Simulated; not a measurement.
# Tm3Cu3Pt3, PBE +U: a self-consistent calculation at fixed positions

Program: an electronic-structure code (development build), plane waves with its own PAW datasets. The cell is a known structure type with other elements put in, at an estimated volume. It was generated, and needn't be a real material.

## Input

Lengths are in Å, energies in eV and positions fractional. Keys for the starting density, mixing and convergence are left out.

```yaml
crystal:
  lattice:
    - [7.13277042, 0.0, 0.0]
    - [-3.56638571, 6.17716513, 0.0]
    - [0.0, 0.0, 3.91233885]
  atoms:
    - { symbol: Tm, position: [0.5862, 0.0, 0.0], spin: 2.0 }
    - { symbol: Tm, position: [0.4138, 0.4138, 0.0], spin: 2.0 }
    - { symbol: Tm, position: [0.0, 0.5862, 0.0], spin: 2.0 }
    - { symbol: Cu, position: [0.2391, 0.0, 0.5], spin: 1.0 }
    - { symbol: Cu, position: [0.7609, 0.7609, 0.5], spin: 1.0 }
    - { symbol: Cu, position: [0.0, 0.2391, 0.5], spin: 1.0 }
    - { symbol: Pt, position: [0.0, 0.0, 0.0] }
    - { symbol: Pt, position: [0.6667, 0.3333, 0.5] }
    - { symbol: Pt, position: [0.3333, 0.6667, 0.5] }
kpoints:
  mp_grid: { grid: [3, 3, 5], shift: [0.0, 0.0, 0.5] }
magnetization:
  spin_polarized: true
scf:
  occupations: { method: fermi_dirac }
hamiltonian:
  pseudopotentials: { kind: paw }
  xc: pbe
  hubbard:
    projectors: all-electron-ortho-atomic
    sites:
      - { species: Cu, l: d, u: 2.82, j: 0.59 }
      - { species: Tm, l: f, u: 7.68, j: 0.83 }
basis:
  ecutwfc: 420
```

## Result

- Free energy: -96182.9817 eV per cell, -10686.9980 eV per atom (its zero depends on the PAW datasets)
- Energy extrapolated to zero smearing: -96182.9049 eV per cell
- Valence electrons: 180
- k-points at the start of the run: 23 (the crystal's symmetry wasn't imposed)
- Spin: collinear
- Total spin moment of the cell: about 6.0 μB

Electrons near each atom are the smooth valence density's integral over a sphere (radii in Å: Tm 1.40, Cu 1.40, Pt 1.40). The spheres may overlap, only waves up to 11 Å⁻¹ are summed, and the values aren't ionic charges. The spin moments are the program's own, from other spheres that don't overlap.

| Atom | Electrons | Spin moment, μB |
|---|---|---|
| Tm 1 | 20.76 | 1.99 |
| Tm 2 | 20.76 | 1.99 |
| Tm 3 | 20.76 | 1.99 |
| Cu 4 | 18.57 | 0.00 |
| Cu 5 | 18.57 | 0.00 |
| Cu 6 | 18.57 | 0.00 |
| Pt 7 | 17.11 | -0.01 |
| Pt 8 | 17.04 | 0.00 |
| Pt 9 | 17.04 | 0.00 |

Long-wave Fourier components of the smooth valence density, as its integral over the cell times exp(-iG·r), in electrons:

| h k l | d, Å | Re | Im |
|---|---|---|---|
| 0 1 0 | 6.177 | 5.53 | 0.00 |
| 1 -1 0 | 6.177 | 5.52 | 0.00 |
| 1 0 0 | 6.177 | 5.53 | 0.00 |
| 0 0 1 | 3.912 | -8.43 | 0.00 |
| 1 -2 0 | 3.566 | 2.98 | 3.53 |
| 1 1 0 | 3.566 | 2.98 | 3.53 |
| 2 -1 0 | 3.566 | 2.98 | -3.53 |
| 0 1 1 | 3.305 | -5.31 | 0.00 |
| 0 1 -1 | 3.305 | -5.30 | 0.00 |
| 1 -1 1 | 3.305 | -5.29 | 0.00 |
| 1 -1 -1 | 3.305 | -5.29 | 0.00 |
| 1 0 1 | 3.305 | -5.30 | 0.00 |
| 1 0 -1 | 3.305 | -5.31 | 0.00 |
| 0 2 0 | 3.089 | 16.1 | 0.00 |

This state isn't known to be the ground state. An open f shell has many self-consistent states, and a run often ends in a higher one.
